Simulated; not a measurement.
# Ho2Au, r2SCAN: a self-consistent calculation at fixed positions

Program: an electronic-structure code (development build), plane waves with its own PAW datasets. The cell is a known structure type with other elements put in, then strained and with its atoms displaced. It was generated, and needn't be a real material.

## Input

Lengths are in Å, energies in eV and positions fractional. Keys for the starting density, mixing and convergence are left out.

```yaml
crystal:
  lattice:
    - [-0.046905, 3.441643, -0.024201]
    - [3.436594, -0.046905, -0.072945]
    - [1.825857, 1.740835, -6.193088]
  atoms:
    - { symbol: Ho, position: [0.320556, 0.263447, 0.332453] }
    - { symbol: Ho, position: [0.607716, 0.67088, 0.708644] }
    - { symbol: Au, position: [0.070355, 0.05289, 0.982433] }
kpoints:
  mp_grid: { grid: [5, 6, 3], shift: [0.0, 0.0, 0.0] }
magnetization:
  spin_polarized: false
scf:
  occupations: { method: fermi_dirac }
  lower_state_search: standard
hamiltonian:
  pseudopotentials: { kind: paw }
  xc: r2scan
basis:
  ecutwfc: 500
```

## Result

- Free energy: -35820.4062 eV per cell, -11940.1354 eV per atom (its zero depends on the PAW datasets)
- Energy extrapolated to zero smearing: -35820.0576 eV per cell
- Valence electrons: 61
- k-points at the start of the run: 46
- Spin: not polarised

Electrons near each atom are the smooth valence density's integral over a sphere (radii in Å: Ho 1.40, Au 1.40). The spheres may overlap, only waves up to 11 Å⁻¹ are summed, and the values aren't ionic charges.

| Atom | Electrons |
|---|---|
| Ho 1 | 18.97 |
| Ho 2 | 19.09 |
| Au 3 | 17.98 |

Long-wave Fourier components of the smooth valence density, as its integral over the cell times exp(-iG·r), in electrons:

| h k l | d, Å | Re | Im |
|---|---|---|---|
| 0 0 1 | 6.140 | 2.79 | 3.69 |
| 0 1 1 | 3.344 | -9.91 | -4.60 |
| 1 0 1 | 3.326 | -2.02 | -5.59 |
| 1 0 0 | 3.300 | -5.87 | -9.45 |
| 0 1 0 | 3.270 | 3.89 | -5.82 |
| 0 0 2 | 3.070 | -7.23 | 7.65 |
| 0 1 2 | 2.688 | 32.3 | -2.32 |
| 1 0 2 | 2.653 | 34.6 | -3.10 |
| 1 0 -1 | 2.614 | 30.7 | 2.76 |
| 0 1 -1 | 2.577 | 31.8 | 3.62 |
| 1 -1 0 | 2.465 | 31.1 | -0.63 |
| 1 1 1 | 2.397 | 28.4 | 0.92 |
| 1 -1 -1 | 2.303 | 8.28 | -1.93 |
| 1 -1 1 | 2.272 | -6.46 | 1.64 |

This state isn't known to be the ground state.
